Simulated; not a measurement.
# Cu6Nb2S8, r2SCAN: a self-consistent calculation at fixed positions

Program: an electronic-structure code (development build), plane waves with its own PAW datasets. The cell is a slab in vacuum. It was generated, and needn't be a real material.

## Input

Lengths are in Å, energies in eV and positions fractional. Keys for the starting density, mixing and convergence are left out.

```yaml
crystal:
  lattice:
    - [7.869819, 0.0, 0.0]
    - [-0.008545, -5.507868, 0.0]
    - [0.0, 0.0, 16.724225]
  atoms:
    - { symbol: Cu, position: [0.630724, 0.997513, 0.182385] }
    - { symbol: Cu, position: [0.137898, 0.973912, 0.394389] }
    - { symbol: Cu, position: [0.123338, 0.974393, 0.187178] }
    - { symbol: Cu, position: [0.605111, 0.026814, 0.400969] }
    - { symbol: Cu, position: [0.873516, 0.481303, 0.044393] }
    - { symbol: Cu, position: [0.359237, 0.52227, 0.287093] }
    - { symbol: Nb, position: [0.844818, 0.023226, 0.048634] }
    - { symbol: Nb, position: [0.372994, 0.958937, 0.292] }
    - { symbol: S, position: [0.143793, 0.270983, 0.056864] }
    - { symbol: S, position: [0.630348, 0.203212, 0.287396] }
    - { symbol: S, position: [0.395447, 0.748572, 0.193233] }
    - { symbol: S, position: [0.885747, 0.764416, 0.42077] }
    - { symbol: S, position: [0.621062, 0.289168, 0.062662] }
    - { symbol: S, position: [0.167943, 0.26048, 0.275697] }
    - { symbol: S, position: [0.88371, 0.741259, 0.166784] }
    - { symbol: S, position: [0.373728, 0.793092, 0.412335] }
kpoints:
  mp_grid: { grid: [3, 3, 1], shift: [0.5, 0.5, 0.0] }
magnetization:
  spin_polarized: false
scf:
  occupations: { method: fermi_dirac, width: 0.1214 }
  lower_state_search: "off"
hamiltonian:
  pseudopotentials: { kind: paw }
  xc: r2scan
basis:
  ecutwfc: 500
```

## Result

- Free energy: -56161.0593 eV per cell, -3510.0662 eV per atom (its zero depends on the PAW datasets)
- Energy extrapolated to zero smearing: -56160.8539 eV per cell
- Valence electrons: 188
- k-points at the start of the run: 5
- Spin: not polarised

Electrons near each atom are the smooth valence density's integral over a sphere (radii in Å: Cu 1.40, Nb 1.40, S 1.32). The spheres may overlap, only waves up to 11 Å⁻¹ are summed, and the values aren't ionic charges.

| Atom | Electrons |
|---|---|
| Cu 1 | 18.85 |
| Cu 2 | 18.66 |
| Cu 3 | 18.64 |
| Cu 4 | 18.63 |
| Cu 5 | 18.55 |
| Cu 6 | 19.15 |
| Nb 7 | 11.17 |
| Nb 8 | 12.33 |
| S 9 | 5.10 |
| S 10 | 5.58 |
| S 11 | 6.05 |
| S 12 | 5.05 |
| S 13 | 5.36 |
| S 14 | 5.65 |
| S 15 | 5.29 |
| S 16 | 5.67 |

Long-wave Fourier components of the smooth valence density, as its integral over the cell times exp(-iG·r), in electrons:

| h k l | d, Å | Re | Im |
|---|---|---|---|
| 0 0 1 | 16.724 | 10.7 | -129 |
| 0 0 2 | 8.362 | -19.5 | 3.97 |
| 1 0 0 | 7.870 | -3.74 | -3.22 |
| 1 0 1 | 7.121 | 7.36 | 44.1 |
| 1 0 -1 | 7.121 | 42.5 | 13.3 |
| 1 0 2 | 5.731 | 56.8 | 16.3 |
| 1 0 -2 | 5.731 | 4.87 | 58.9 |
| 0 0 3 | 5.575 | 16.5 | -29.3 |
| 0 1 0 | 5.508 | 54.9 | 4.71 |
| 0 1 1 | 5.231 | -15.2 | -57.9 |
| 0 1 -1 | 5.231 | -29.8 | 29.7 |
| 0 1 2 | 4.600 | -19.7 | 2.18 |
| 0 1 -2 | 4.600 | -8.95 | -19.9 |
| 1 0 3 | 4.549 | 28.8 | -28.3 |

This state isn't known to be the ground state.
